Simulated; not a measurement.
# NY2, a composed functional: a self-consistent calculation at fixed positions

Program: an electronic-structure code (development build), plane waves with its own PAW datasets. The cell is a known structure type with other elements put in, then strained and with its atoms displaced. It was generated, and needn't be a real material.

## Input

Lengths are in Å, energies in eV and positions fractional. Keys for the starting density, mixing and convergence are left out.

```yaml
crystal:
  lattice:
    - [1.85457, 3.219775, 0.000493]
    - [-1.863972, 3.225203, 0.002996]
    - [-0.001, -2.144998, 6.129411]
  atoms:
    - { symbol: "N", position: [0.025606, 0.016267, 0.016615] }
    - { symbol: "Y", position: [0.198509, 0.315327, 0.771969] }
    - { symbol: "Y", position: [0.79412, 0.758687, 0.227928] }
kpoints:
  mp_grid: { grid: [4, 4, 2], shift: [0, 0, 0] }
magnetization:
  spin_polarized: false
scf:
  occupations: { method: fermi_dirac }
hamiltonian:
  pseudopotentials: { kind: paw }
  xc: { exchange: pbe, correlation: pbe, exx: { coeff: 0.316 } }
basis:
  ecutwfc: 420
```

## Result

The hybrid ran on the mesh above. Its free energy and density were then corrected to a 6×6×3 mesh, by adding the change that a PBE run showed between the two meshes.

- Free energy: -8089.4905 eV per cell, -2696.4968 eV per atom (its zero depends on the PAW datasets)
- Valence electrons: 27
- k-points at the start of the run: 20
- Spin: not polarised

Electrons near each atom are the smooth valence density's integral over a sphere (radii in Å: N 1.02, Y 1.40). The spheres may overlap, only waves up to 11 Å⁻¹ are summed, and the values aren't ionic charges.

| Atom | Electrons |
|---|---|
| N 1 | 4.72 |
| Y 2 | 8.72 |
| Y 3 | 8.76 |

Long-wave Fourier components of the smooth valence density, as its integral over the cell times exp(-iG·r), in electrons:

| h k l | d, Å | Re | Im |
|---|---|---|---|
| 0 0 1 | 6.131 | 7.01 | -0.47 |
| 0 1 0 | 3.177 | 1.69 | 0.14 |
| 1 1 -1 | 3.174 | 0.78 | -0.03 |
| 1 0 0 | 3.168 | 6.78 | -0.47 |
| 0 0 2 | 3.065 | -6.60 | -0.80 |
| 1 1 0 | 3.042 | -6.73 | 1.26 |
| 0 1 -1 | 3.042 | -6.66 | 2.42 |
| 1 0 -1 | 3.037 | -5.88 | -0.43 |
| 0 1 1 | 2.642 | 11.3 | -2.61 |
| 1 1 -2 | 2.638 | 11.0 | -1.84 |
| 1 0 1 | 2.635 | 11.9 | -0.64 |
| 1 1 1 | 2.425 | 2.33 | -0.96 |
| 0 1 -2 | 2.423 | 1.87 | 0.54 |
| 1 0 -2 | 2.422 | -1.74 | 0.05 |

This state isn't known to be the ground state.
